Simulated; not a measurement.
# B2Lu, r2SCAN: a self-consistent calculation at fixed positions

Program: an electronic-structure code (development build), plane waves with its own PAW datasets. The cell is a known structure type with other elements put in, at an estimated volume, with no exact symmetry. It was generated, and needn't be a real material.

## Input

Lengths are in Å, energies in eV and positions fractional. Keys for the starting density, mixing and convergence are left out.

```yaml
crystal:
  lattice:
    - [3.25082505, -0.00088494, 0.01739244]
    - [-1.62617914, 2.81394692, -0.03867964]
    - [0.01986826, -0.03955042, 3.68406531]
  atoms:
    - { symbol: B, position: [0.307513, 0.674286, 0.543596] }
    - { symbol: B, position: [0.679878, 0.326438, 0.499702] }
    - { symbol: Lu, position: [0.010061, 0.981976, 0.963703] }
kpoints:
  mp_grid: { grid: [6, 6, 5], shift: [0.0, 0.5, 0.0] }
magnetization:
  spin_polarized: false
scf:
  occupations: { method: fermi_dirac, width: 0.0153 }
  lower_state_search: "off"
hamiltonian:
  pseudopotentials: { kind: paw }
  xc: r2scan
basis:
  ecutwfc: 500
```

## Result

- Free energy: -15058.6097 eV per cell, -5019.5366 eV per atom (its zero depends on the PAW datasets)
- Energy extrapolated to zero smearing: -15058.6094 eV per cell
- Valence electrons: 31
- k-points at the start of the run: 90
- Spin: not polarised

Electrons near each atom are the smooth valence density's integral over a sphere (radii in Å: B 1.15, Lu 1.40). The spheres may overlap, only waves up to 11 Å⁻¹ are summed, and the values aren't ionic charges.

| Atom | Electrons |
|---|---|
| B 1 | 3.13 |
| B 2 | 3.07 |
| Lu 3 | 23.28 |

Long-wave Fourier components of the smooth valence density, as the integral over the cell of the density times exp(-iG·r), in electrons:

| h k l | d, Å | Re | Im |
|---|---|---|---|
| 0 0 1 | 3.683 | 15.1 | 4.89 |
| 1 -1 0 | 2.815 | 14.6 | -2.98 |
| 1 0 0 | 2.814 | 15.5 | -1.10 |
| 0 1 0 | 2.813 | 15.2 | 1.89 |
| 0 1 -1 | 2.259 | 14.9 | -1.47 |
| 1 -1 1 | 2.259 | 14.9 | 0.63 |
| 1 0 -1 | 2.238 | 13.7 | -3.91 |
| 1 0 1 | 2.235 | 14.5 | 2.19 |
| 1 -1 -1 | 2.215 | 13.8 | -5.19 |
| 0 1 1 | 2.213 | 13.5 | 4.52 |
| 0 0 2 | 1.842 | 10.8 | 4.82 |
| 2 -1 0 | 1.625 | 9.59 | -2.27 |
| 1 -2 0 | 1.625 | 9.49 | -2.74 |
| 1 1 0 | 1.624 | 9.82 | 0.49 |

This state isn't known to be the ground state.
